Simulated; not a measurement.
# HfNiSn, PBE0: a self-consistent calculation at fixed positions

Program: an electronic-structure code (development build), plane waves with its own PAW datasets. The cell is strained, with displaced atoms. It was generated, and needn't be a real material.

## Input

Lengths are in Å, energies in eV and positions fractional. Keys for the starting density, mixing and convergence are left out.

```yaml
crystal:
  lattice:
    - [0.061774, 2.935608, 3.050436]
    - [3.171716, 0.002241, 3.10997]
    - [3.064953, 2.888378, 0.109004]
  atoms:
    - { symbol: Hf, position: [0.985632, 0.015963, 0.002192] }
    - { symbol: Ni, position: [0.490177, 0.446711, 0.541938], spin: 2.0 }
    - { symbol: Sn, position: [0.212768, 0.264924, 0.260426] }
kpoints:
  mp_grid: { grid: [3, 3, 3], shift: [0, 0, 0] }
magnetization:
  spin_polarized: true
scf:
  occupations: { method: fermi_dirac }
hamiltonian:
  pseudopotentials: { kind: paw }
  xc: pbe0
basis:
  ecutwfc: 420
```

## Result

The hybrid ran on the mesh above. Its free energy and density were then corrected to a 5×5×5 mesh, by adding the change that a PBE run showed between the two meshes.

- Free energy: -27583.5580 eV per cell, -9194.5193 eV per atom (its zero depends on the PAW datasets)
- Valence electrons: 58
- k-points at the start of the run: 14
- Spin: collinear
- Total spin moment of the cell: about 0.1 μB

Electrons near each atom are the smooth valence density's integral over a sphere (radii in Å: Hf 1.40, Ni 1.38, Sn 1.40). The spheres may overlap, only waves up to 11 Å⁻¹ are summed, and the values aren't ionic charges. The spin moments are the program's own, from other spheres that don't overlap.

| Atom | Electrons | Spin moment, μB |
|---|---|---|
| Hf 1 | 24.13 | 0.01 |
| Ni 2 | 17.92 | 0.04 |
| Sn 3 | 13.04 | 0.00 |

Long-wave Fourier components of the smooth valence density, as the integral over the cell of the density times exp(-iG·r), in electrons:

| h k l | d, Å | Re | Im |
|---|---|---|---|
| 1 1 1 | 3.533 | 3.78 | 6.87 |
| 0 1 0 | 3.528 | 4.23 | -16.1 |
| 1 0 0 | 3.444 | 6.32 | -8.08 |
| 0 0 1 | 3.371 | 4.04 | -5.40 |
| 0 1 1 | 3.084 | 23.1 | 0.33 |
| 1 1 0 | 3.022 | 21.9 | 3.98 |
| 1 0 1 | 2.910 | 22.2 | -2.74 |
| 1 2 1 | 2.221 | 29.6 | 3.36 |
| 1 -1 0 | 2.133 | 28.8 | 1.28 |
| 2 1 1 | 2.115 | 29.0 | 4.65 |
| 1 0 -1 | 2.101 | 28.4 | 6.48 |
| 1 1 2 | 2.100 | 29.1 | -1.89 |
| 0 1 -1 | 2.078 | 27.0 | 4.90 |
| 0 2 1 | 1.880 | 3.08 | -1.82 |

This state isn't known to be the ground state. The atoms' spin moments are those before the correction to the finer mesh.
